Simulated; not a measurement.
# Se2O8La4, r2SCAN: a self-consistent calculation at fixed positions

Program: an electronic-structure code (development build), plane waves with its own PAW datasets. The cell is a known structure type with other elements put in, at an estimated volume. It was generated, and needn't be a real material.

## Input

Lengths are in Å, energies in eV and positions fractional. Keys for the starting density, mixing and convergence are left out.

```yaml
crystal:
  lattice:
    - [-3.24294, 0.0, 5.403836]
    - [3.24294, 0.0, 5.403836]
    - [3.24294, 6.694312, 0.0]
  atoms:
    - { symbol: Se, position: [0.125, 0.125, 0.25] }
    - { symbol: Se, position: [0.875, 0.875, 0.75] }
    - { symbol: O, position: [0.3036, 0.1386, 0.1018] }
    - { symbol: O, position: [0.1386, 0.3036, 0.3982] }
    - { symbol: O, position: [0.2596, 0.7982, 0.3982] }
    - { symbol: O, position: [0.7982, 0.2596, 0.1018] }
    - { symbol: O, position: [0.6964, 0.8614, 0.8982] }
    - { symbol: O, position: [0.8614, 0.6964, 0.6018] }
    - { symbol: O, position: [0.7404, 0.2018, 0.6018] }
    - { symbol: O, position: [0.2018, 0.7404, 0.8982] }
    - { symbol: La, position: [0.441, 0.441, 0.25] }
    - { symbol: La, position: [0.809, 0.809, 0.25] }
    - { symbol: La, position: [0.559, 0.559, 0.75] }
    - { symbol: La, position: [0.191, 0.191, 0.75] }
kpoints:
  mp_grid: { grid: [4, 4, 3], shift: [0.0, 0.0, 0.0] }
magnetization:
  spin_polarized: false
scf:
  occupations: { method: methfessel_paxton, width: 0.269 }
  lower_state_search: "off"
hamiltonian:
  pseudopotentials: { kind: paw }
  xc: r2scan
basis:
  ecutwfc: 500
```

## Result

- Free energy: -40563.2348 eV per cell, -2897.3739 eV per atom (its zero depends on the PAW datasets)
- Energy extrapolated to zero smearing: -40563.2385 eV per cell
- Valence electrons: 124
- k-points at the start of the run: 17
- Spin: not polarised

Electrons near each atom are the smooth valence density's integral over a sphere (radii in Å: Se 1.40, O 0.95, La 1.40). The spheres may overlap, only waves up to 11 Å⁻¹ are summed, and the values aren't ionic charges.

| Atom | Electrons |
|---|---|
| Se 1 | 16.96 |
| Se 2 | 16.96 |
| O 3 | 5.78 |
| O 4 | 5.78 |
| O 5 | 5.78 |
| O 6 | 5.78 |
| O 7 | 5.78 |
| O 8 | 5.78 |
| O 9 | 5.78 |
| O 10 | 5.78 |
| La 11 | 8.26 |
| La 12 | 8.26 |
| La 13 | 8.26 |
| La 14 | 8.26 |

Long-wave Fourier components of the smooth valence density, as its integral over the cell times exp(-iG·r), in electrons:

| h k l | d, Å | Re | Im |
|---|---|---|---|
| 0 1 0 | 5.136 | 16.6 | 0.00 |
| 0 1 1 | 5.136 | -16.6 | 0.00 |
| 1 0 0 | 5.136 | 16.6 | 0.00 |
| 1 0 -1 | 5.136 | 16.6 | 0.00 |
| 1 1 1 | 4.205 | -17.1 | 0.00 |
| 1 1 -1 | 4.205 | 17.1 | 0.00 |
| 0 1 2 | 3.481 | -25.6 | 0.00 |
| 0 1 -1 | 3.481 | 25.6 | 0.00 |
| 1 0 1 | 3.481 | -25.6 | 0.00 |
| 1 0 -2 | 3.481 | -25.6 | 0.00 |
| 0 0 2 | 3.347 | -30.6 | 0.00 |
| 1 2 0 | 3.066 | -32.7 | 0.00 |
| 1 2 1 | 3.066 | -32.7 | 0.00 |
| 2 1 0 | 3.066 | -32.7 | 0.00 |

This state isn't known to be the ground state.
